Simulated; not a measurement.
# Ti2Rh6, RPBE: a self-consistent calculation at fixed positions

Program: an electronic-structure code (development build), plane waves with its own PAW datasets. The cell is a known structure type with other elements put in, then strained and with its atoms displaced. It was generated, and needn't be a real material.

## Input

Lengths are in Å, energies in eV and positions fractional. Keys for the starting density, mixing and convergence are left out.

```yaml
crystal:
  lattice:
    - [5.527492, 0.037144, 0.033195]
    - [-2.731578, 4.859042, -0.058614]
    - [0.026481, -0.038703, 4.4679]
  atoms:
    - { symbol: Ti, position: [0.348959, 0.653655, 0.234657], spin: 1, spin_axis: [0.24765, 0.46267, 0.85124] }
    - { symbol: Ti, position: [0.696978, 0.360354, 0.737188], spin: 1, spin_axis: [-0.82471, 0.537, -0.17743] }
    - { symbol: Rh, position: [0.829193, 0.645832, 0.220967], spin: 1, spin_axis: [-0.39412, 0.77242, -0.49804] }
    - { symbol: Rh, position: [0.143976, 0.814282, 0.743502], spin: 1, spin_axis: [-0.52165, 0.84828, 0.09113] }
    - { symbol: Rh, position: [0.359355, 0.173245, 0.248822], spin: 1, spin_axis: [-0.98107, -0.18549, -0.05562] }
    - { symbol: Rh, position: [0.15865, 0.367353, 0.724279], spin: 1, spin_axis: [0.17279, 0.11821, 0.97784] }
    - { symbol: Rh, position: [0.765223, 0.148873, 0.235367], spin: 1, spin_axis: [0.1074, -0.9217, -0.37275] }
    - { symbol: Rh, position: [0.69156, 0.824345, 0.767092], spin: 1, spin_axis: [0.59722, -0.802, 0.01096] }
kpoints:
  mp_grid: { grid: [4, 4, 4], shift: [0.0, 0.5, 0.0] }
magnetization:
  noncollinear: true
  spin_orbit: false
scf:
  occupations: { method: fermi_dirac }
hamiltonian:
  pseudopotentials: { kind: paw }
  xc: rpbe
basis:
  ecutwfc: 420
```

## Result

- Free energy: -43473.2022 eV per cell, -5434.1503 eV per atom (its zero depends on the PAW datasets)
- Energy extrapolated to zero smearing: -43473.0654 eV per cell
- Valence electrons: 126
- k-points at the start of the run: 64
- Spin: spinor wavefunctions, with every site's spin moment under 0.01 μB

Electrons near each atom are the smooth valence density's integral over a sphere (radii in Å: Ti 1.40, Rh 1.40). The spheres may overlap, only waves up to 11 Å⁻¹ are summed, and the values aren't ionic charges.

| Atom | Electrons |
|---|---|
| Ti 1 | 11.01 |
| Ti 2 | 11.21 |
| Rh 3 | 16.46 |
| Rh 4 | 16.38 |
| Rh 5 | 16.40 |
| Rh 6 | 16.32 |
| Rh 7 | 16.50 |
| Rh 8 | 16.39 |

Long-wave Fourier components of the smooth valence density, as its integral over the cell times exp(-iG·r), in electrons:

| h k l | d, Å | Re | Im |
|---|---|---|---|
| 0 1 0 | 4.877 | -2.99 | 3.00 |
| 1 0 0 | 4.837 | 1.65 | 7.03 |
| 1 -1 0 | 4.781 | -1.17 | -3.88 |
| 0 0 1 | 4.467 | 2.69 | 0.06 |
| 0 1 -1 | 3.323 | 11.5 | 7.76 |
| 1 -1 1 | 3.295 | -7.97 | 2.58 |
| 1 0 1 | 3.285 | 5.75 | 16.7 |
| 1 0 -1 | 3.278 | -7.62 | -7.29 |
| 0 1 1 | 3.266 | -9.46 | 0.05 |
| 1 -1 -1 | 3.234 | 9.34 | -3.54 |
| 1 1 0 | 2.819 | -8.17 | 8.37 |
| 1 -2 0 | 2.786 | -5.42 | -7.56 |
| 2 -1 0 | 2.763 | -3.40 | -3.01 |
| 0 2 0 | 2.438 | -24.9 | -1.64 |

This state isn't known to be the ground state.
